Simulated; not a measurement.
# Ho2O8Cr2, PBE: a self-consistent calculation at fixed positions

Program: an electronic-structure code (development build), plane waves with its own PAW datasets. The cell is a known structure type with other elements put in, then strained and with its atoms displaced. It was generated, and needn't be a real material.

## Input

Lengths are in Å, energies in eV and positions fractional. Keys for the starting density, mixing and convergence are left out.

```yaml
crystal:
  lattice:
    - [-3.358663, 3.552116, 3.125525]
    - [3.414802, -3.487198, 3.115538]
    - [3.435659, 3.564194, -3.05167]
  atoms:
    - { symbol: Ho, position: [0.883667, 0.136155, 0.747483] }
    - { symbol: Ho, position: [0.120327, 0.884057, 0.269017] }
    - { symbol: O, position: [0.62388, 0.194356, 0.444841] }
    - { symbol: O, position: [0.185186, 0.245059, 0.563809] }
    - { symbol: O, position: [0.264315, 0.203456, 0.068448] }
    - { symbol: O, position: [0.196033, 0.640938, 0.944264] }
    - { symbol: O, position: [0.372688, 0.798599, 0.5707] }
    - { symbol: O, position: [0.813698, 0.380474, 0.06764] }
    - { symbol: O, position: [0.741212, 0.794985, 0.941876] }
    - { symbol: O, position: [0.791048, 0.726337, 0.412834] }
    - { symbol: Cr, position: [0.619782, 0.37382, 0.246886] }
    - { symbol: Cr, position: [0.359268, 0.632781, 0.744402] }
kpoints:
  mp_grid: { grid: [4, 4, 4], shift: [0.5, 0.0, 0.5] }
magnetization:
  spin_polarized: false
scf:
  occupations: { method: fermi_dirac }
  lower_state_search: "off"
hamiltonian:
  pseudopotentials: { kind: paw }
  xc: pbe
basis:
  ecutwfc: 420
```

## Result

- Free energy: -33937.5866 eV per cell, -2828.1322 eV per atom (its zero depends on the PAW datasets)
- Energy extrapolated to zero smearing: -33936.8968 eV per cell
- Valence electrons: 118
- k-points at the start of the run: 32
- Spin: not polarised

Electrons near each atom are the smooth valence density's integral over a sphere (radii in Å: Ho 1.40, O 0.95, Cr 1.40). The spheres may overlap, only waves up to 11 Å⁻¹ are summed, and the values aren't ionic charges.

| Atom | Electrons |
|---|---|
| Ho 1 | 19.11 |
| Ho 2 | 19.22 |
| O 3 | 5.68 |
| O 4 | 5.73 |
| O 5 | 5.70 |
| O 6 | 5.74 |
| O 7 | 5.82 |
| O 8 | 5.72 |
| O 9 | 5.60 |
| O 10 | 5.79 |
| Cr 11 | 16.00 |
| Cr 12 | 15.88 |

Long-wave Fourier components of the smooth valence density, as its integral over the cell times exp(-iG·r), in electrons:

| h k l | d, Å | Re | Im |
|---|---|---|---|
| 0 0 1 | 4.988 | -2.06 | -0.81 |
| 1 -1 0 | 4.881 | 0.26 | -0.70 |
| 1 0 0 | 4.739 | 8.51 | -1.20 |
| 0 1 0 | 4.654 | 6.67 | -0.72 |
| 0 1 -1 | 4.644 | -9.68 | -0.01 |
| 1 0 -1 | 4.571 | 4.19 | 0.51 |
| 1 -1 1 | 3.557 | -56.0 | -3.55 |
| 1 -1 -1 | 3.424 | 54.9 | 4.65 |
| 1 1 -1 | 3.120 | -4.19 | -0.44 |
| 1 0 1 | 2.868 | 5.26 | 2.14 |
| 0 1 1 | 2.813 | -5.70 | -0.32 |
| 2 -1 0 | 2.808 | 6.81 | 1.87 |
| 0 1 -2 | 2.807 | 6.92 | -1.90 |
| 1 -2 1 | 2.786 | 2.22 | 0.73 |

This state isn't known to be the ground state.
